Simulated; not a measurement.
# Cr2Au, ωPBEh: a self-consistent calculation at fixed positions

Program: an electronic-structure code (development build), plane waves with its own PAW datasets. The cell is a known structure type with other elements put in, at an estimated volume. It was generated, and needn't be a real material.

## Input

Lengths are in Å, energies in eV and positions fractional. Keys for the starting density, mixing and convergence are left out.

```yaml
crystal:
  lattice:
    - [0.0, 3.320135, 0.0]
    - [3.320135, 0.0, 0.0]
    - [1.660067, 1.660067, -4.259409]
  atoms:
    - { symbol: Cr, position: [0.333, 0.333, 0.334], spin: 3.0 }
    - { symbol: Cr, position: [0.667, 0.667, 0.666], spin: -3.0 }
    - { symbol: Au, position: [0.0, 0.0, 0.0] }
kpoints:
  mp_grid: { grid: [6, 6, 4], shift: [0, 0, 0] }
magnetization:
  spin_polarized: true
scf:
  occupations: { method: fermi_dirac }
hamiltonian:
  pseudopotentials: { kind: paw }
  xc: wpbeh
basis:
  ecutwfc: 420
```

## Result

- Free energy: -19895.3999 eV per cell, -6631.8000 eV per atom (its zero depends on the PAW datasets)
- Energy extrapolated to zero smearing: -19895.3752 eV per cell
- Valence electrons: 47
- k-points at the start of the run: 47
- Spin: collinear
- Total spin moment of the cell: about 0.0 μB

Electrons near each atom are the smooth valence density's integral over a sphere (radii in Å: Cr 1.40, Au 1.40). The spheres may overlap, only waves up to 11 Å⁻¹ are summed, and the values aren't ionic charges. The spin moments are the program's own, from other spheres that don't overlap.

| Atom | Electrons | Spin moment, μB |
|---|---|---|
| Cr 1 | 13.26 | 3.66 |
| Cr 2 | 13.26 | -3.66 |
| Au 3 | 18.08 | 0.00 |

Long-wave Fourier components of the smooth valence density, as its integral over the cell times exp(-iG·r), in electrons:

| h k l | d, Å | Re | Im |
|---|---|---|---|
| 0 0 1 | 4.259 | 3.41 | 0.00 |
| 0 1 0 | 3.094 | 2.50 | 0.00 |
| 1 0 0 | 3.094 | 2.50 | 0.00 |
| 0 1 1 | 3.094 | 2.50 | 0.00 |
| 1 0 1 | 3.094 | 2.50 | 0.00 |
| 1 1 1 | 2.348 | 24.5 | 0.00 |
| 1 -1 0 | 2.348 | 24.5 | 0.00 |
| 0 1 2 | 2.158 | 22.4 | 0.00 |
| 0 1 -1 | 2.158 | 22.4 | 0.00 |
| 1 0 2 | 2.158 | 22.4 | 0.00 |
| 1 0 -1 | 2.158 | 22.4 | 0.00 |
| 0 0 2 | 2.130 | 0.83 | 0.00 |
| 1 1 0 | 2.056 | 0.42 | 0.00 |
| 1 1 2 | 2.056 | 0.43 | 0.00 |

This state isn't known to be the ground state.
